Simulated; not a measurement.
# ZnGa2Te4, r2SCAN: a self-consistent calculation at fixed positions

Program: an electronic-structure code (development build), plane waves with its own PAW datasets. The cell is a known structure type with other elements put in, at an estimated volume. It was generated, and needn't be a real material.

## Input

Lengths are in Å, energies in eV and positions fractional. Keys for the starting density, mixing and convergence are left out.

```yaml
crystal:
  lattice:
    - [0.0, 5.965711, 0.0]
    - [5.965711, 0.0, 0.0]
    - [2.982856, 2.982856, -5.781639]
  atoms:
    - { symbol: Zn, position: [0.0, 0.0, 0.0] }
    - { symbol: Ga, position: [0.75, 0.25, 0.5] }
    - { symbol: Ga, position: [0.5, 0.5, 0.0] }
    - { symbol: Te, position: [0.395, 0.405, 0.73] }
    - { symbol: Te, position: [0.595, 0.125, 0.27] }
    - { symbol: Te, position: [0.875, 0.865, 0.73] }
    - { symbol: Te, position: [0.135, 0.605, 0.27] }
kpoints:
  mp_grid: { grid: [4, 4, 3], shift: [0.5, 0.5, 0.5] }
magnetization:
  spin_polarized: false
scf:
  occupations: { method: fermi_dirac }
  lower_state_search: "off"
hamiltonian:
  pseudopotentials: { kind: paw }
  xc: r2scan
basis:
  ecutwfc: 500
```

## Result

- Free energy: -38888.3425 eV per cell, -5555.4775 eV per atom (its zero depends on the PAW datasets)
- Energy extrapolated to zero smearing: -38888.3425 eV per cell
- Valence electrons: 102
- k-points at the start of the run: 24
- Spin: not polarised

Electrons near each atom are the smooth valence density's integral over a sphere (radii in Å: Zn 1.40, Ga 1.40, Te 1.40). The spheres may overlap, only waves up to 11 Å⁻¹ are summed, and the values aren't ionic charges.

| Atom | Electrons |
|---|---|
| Zn 1 | 11.13 |
| Ga 2 | 12.28 |
| Ga 3 | 12.31 |
| Te 4 | 14.25 |
| Te 5 | 14.25 |
| Te 6 | 14.25 |
| Te 7 | 14.25 |

Long-wave Fourier components of the smooth valence density, as its integral over the cell times exp(-iG·r), in electrons:

| h k l | d, Å | Re | Im |
|---|---|---|---|
| 0 0 1 | 5.782 | 3.84 | 0.00 |
| 0 1 0 | 5.302 | -4.08 | -9.96 |
| 0 1 1 | 5.302 | -4.08 | 9.96 |
| 1 0 0 | 5.302 | -4.08 | 9.96 |
| 1 0 1 | 5.302 | -4.08 | -9.96 |
| 1 1 1 | 4.218 | 10.0 | 0.00 |
| 1 -1 0 | 4.218 | 10.0 | 0.00 |
| 1 1 0 | 3.408 | 28.3 | 41.0 |
| 1 1 2 | 3.408 | 28.3 | -41.0 |
| 1 -1 1 | 3.408 | 28.3 | 41.0 |
| 1 -1 -1 | 3.408 | 28.3 | -41.0 |
| 0 1 -1 | 3.237 | 2.47 | 9.97 |
| 1 0 -1 | 3.237 | 2.47 | -9.97 |
| 0 1 2 | 3.237 | 2.47 | -9.97 |

This state isn't known to be the ground state.
